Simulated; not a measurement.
# InNaRb2F6, HSE06: a self-consistent calculation at fixed positions

Program: an electronic-structure code (development build), plane waves with its own PAW datasets. The cell is a known structure type with other elements put in, then strained and with its atoms displaced. It was generated, and needn't be a real material.

## Input

Lengths are in Å, energies in eV and positions fractional. Keys for the starting density, mixing and convergence are left out.

```yaml
crystal:
  lattice:
    - [0.001298, 4.355674, 4.448118]
    - [4.435929, -0.039917, 4.489332]
    - [4.418631, 4.37959, -0.022618]
  atoms:
    - { symbol: In, position: [0.008207, 0.00116, 0.991515] }
    - { symbol: Na, position: [0.482681, 0.49558, 0.502898] }
    - { symbol: Rb, position: [0.236097, 0.260563, 0.25995] }
    - { symbol: Rb, position: [0.752808, 0.754428, 0.734642] }
    - { symbol: F, position: [0.231432, 0.226655, 0.770634] }
    - { symbol: F, position: [0.765452, 0.76675, 0.226881] }
    - { symbol: F, position: [0.790819, 0.221211, 0.203215] }
    - { symbol: F, position: [0.226148, 0.767361, 0.778111] }
    - { symbol: F, position: [0.238885, 0.78414, 0.229303] }
    - { symbol: F, position: [0.782562, 0.237335, 0.753655] }
kpoints:
  mp_grid: { grid: [2, 2, 2], shift: [0, 0, 0] }
magnetization:
  spin_polarized: false
scf:
  occupations: { method: fermi_dirac }
hamiltonian:
  pseudopotentials: { kind: paw }
  xc: hse06
basis:
  ecutwfc: 420
```

## Result

The hybrid ran on the mesh above. Its free energy and density were then corrected to a 4×4×4 mesh, by adding the change that a PBE run showed between the two meshes.

- Free energy: -18487.4429 eV per cell, -1848.7443 eV per atom (its zero depends on the PAW datasets)
- Valence electrons: 82
- k-points at the start of the run: 8
- Spin: not polarised

Electrons near each atom are the smooth valence density's integral over a sphere (radii in Å: In 1.40, Na 1.40, Rb 1.40, F 0.96). The spheres may overlap, only waves up to 11 Å⁻¹ are summed, and the values aren't ionic charges.

| Atom | Electrons |
|---|---|
| In 1 | 12.07 |
| Na 2 | 8.27 |
| Rb 3 | 7.45 |
| Rb 4 | 7.45 |
| F 5 | 6.77 |
| F 6 | 6.73 |
| F 7 | 6.80 |
| F 8 | 6.77 |
| F 9 | 6.76 |
| F 10 | 6.76 |

Long-wave Fourier components of the smooth valence density, as its integral over the cell times exp(-iG·r), in electrons:

| h k l | d, Å | Re | Im |
|---|---|---|---|
| 0 1 0 | 5.154 | 7.66 | -0.28 |
| 0 0 1 | 5.128 | 7.23 | 0.89 |
| 1 1 1 | 5.093 | 7.48 | -0.86 |
| 1 0 0 | 5.091 | 8.96 | -1.57 |
| 1 1 0 | 4.480 | 18.0 | -1.74 |
| 0 1 1 | 4.427 | 18.9 | -0.07 |
| 1 0 1 | 4.387 | 18.1 | 0.55 |
| 0 1 -1 | 3.157 | 12.7 | 0.22 |
| 1 2 1 | 3.155 | 12.7 | -2.68 |
| 1 0 -1 | 3.142 | 13.2 | -0.04 |
| 1 -1 0 | 3.122 | 13.0 | 1.75 |
| 2 1 1 | 3.112 | 12.3 | 2.41 |
| 1 1 2 | 3.111 | 12.9 | 1.03 |
| 1 2 0 | 2.708 | -0.69 | -1.99 |

This state isn't known to be the ground state.
